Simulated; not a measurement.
# Tl2YbRhO6, a composed functional: a self-consistent calculation at fixed positions

Program: an electronic-structure code (development build), plane waves with its own PAW datasets. The cell is a known structure type with other elements put in, at an estimated volume. It was generated, and needn't be a real material.

## Input

Lengths are in Å, energies in eV and positions fractional. Keys for the starting density, mixing and convergence are left out.

```yaml
crystal:
  lattice:
    - [0.0, 4.077208, 4.077208]
    - [4.077208, 0.0, 4.077208]
    - [4.077208, 4.077208, 0.0]
  atoms:
    - { symbol: Tl, position: [0.25, 0.25, 0.25] }
    - { symbol: Tl, position: [0.75, 0.75, 0.75] }
    - { symbol: Yb, position: [0.5, 0.5, 0.5] }
    - { symbol: Rh, position: [0.0, 0.0, 0.0] }
    - { symbol: O, position: [0.75, 0.25, 0.25] }
    - { symbol: O, position: [0.25, 0.75, 0.25] }
    - { symbol: O, position: [0.25, 0.75, 0.75] }
    - { symbol: O, position: [0.75, 0.25, 0.75] }
    - { symbol: O, position: [0.25, 0.25, 0.75] }
    - { symbol: O, position: [0.75, 0.75, 0.25] }
kpoints:
  mp_grid: { grid: [4, 4, 4], shift: [0.0, 0.0, 0.0] }
magnetization:
  spin_polarized: false
scf:
  occupations: { method: fermi_dirac, width: 0.0922 }
  lower_state_search: "off"
hamiltonian:
  pseudopotentials: { kind: paw }
  xc:
    exchange: { pbe: { weight: 1.0, kappa: 0.636, mu: 0.2474 } }
    correlation: pbe
basis:
  ecutwfc: 420
```

## Result

- Free energy: -46610.2266 eV per cell, -4661.0227 eV per atom (its zero depends on the PAW datasets)
- Energy extrapolated to zero smearing: -46610.0705 eV per cell
- Valence electrons: 103
- k-points at the start of the run: 8
- Spin: not polarised

Electrons near each atom are the smooth valence density's integral over a sphere (radii in Å: Tl 1.40, Yb 1.40, Rh 1.40, O 0.95). The spheres may overlap, only waves up to 11 Å⁻¹ are summed, and the values aren't ionic charges.

| Atom | Electrons |
|---|---|
| Tl 1 | 11.06 |
| Tl 2 | 11.06 |
| Yb 3 | 22.95 |
| Rh 4 | 16.43 |
| O 5 | 5.59 |
| O 6 | 5.59 |
| O 7 | 5.59 |
| O 8 | 5.59 |
| O 9 | 5.59 |
| O 10 | 5.59 |

Long-wave Fourier components of the smooth valence density, as its integral over the cell times exp(-iG·r), in electrons:

| h k l | d, Å | Re | Im |
|---|---|---|---|
| 0 0 1 | 4.708 | -6.38 | 0.00 |
| 0 1 0 | 4.708 | -6.38 | 0.00 |
| 1 0 0 | 4.708 | -6.38 | 0.00 |
| 1 1 1 | 4.708 | -6.38 | 0.00 |
| 0 1 1 | 4.077 | 24.2 | 0.00 |
| 1 0 1 | 4.077 | 24.2 | 0.00 |
| 1 1 0 | 4.077 | 24.2 | 0.00 |
| 1 2 1 | 2.883 | 30.5 | 0.00 |
| 2 1 1 | 2.883 | 30.5 | 0.00 |
| 0 1 -1 | 2.883 | 30.5 | 0.00 |
| 1 0 -1 | 2.883 | 30.5 | 0.00 |
| 1 1 2 | 2.883 | 30.5 | 0.00 |
| 1 -1 0 | 2.883 | 30.5 | 0.00 |
| 0 1 2 | 2.459 | -5.56 | 0.00 |

This state isn't known to be the ground state.
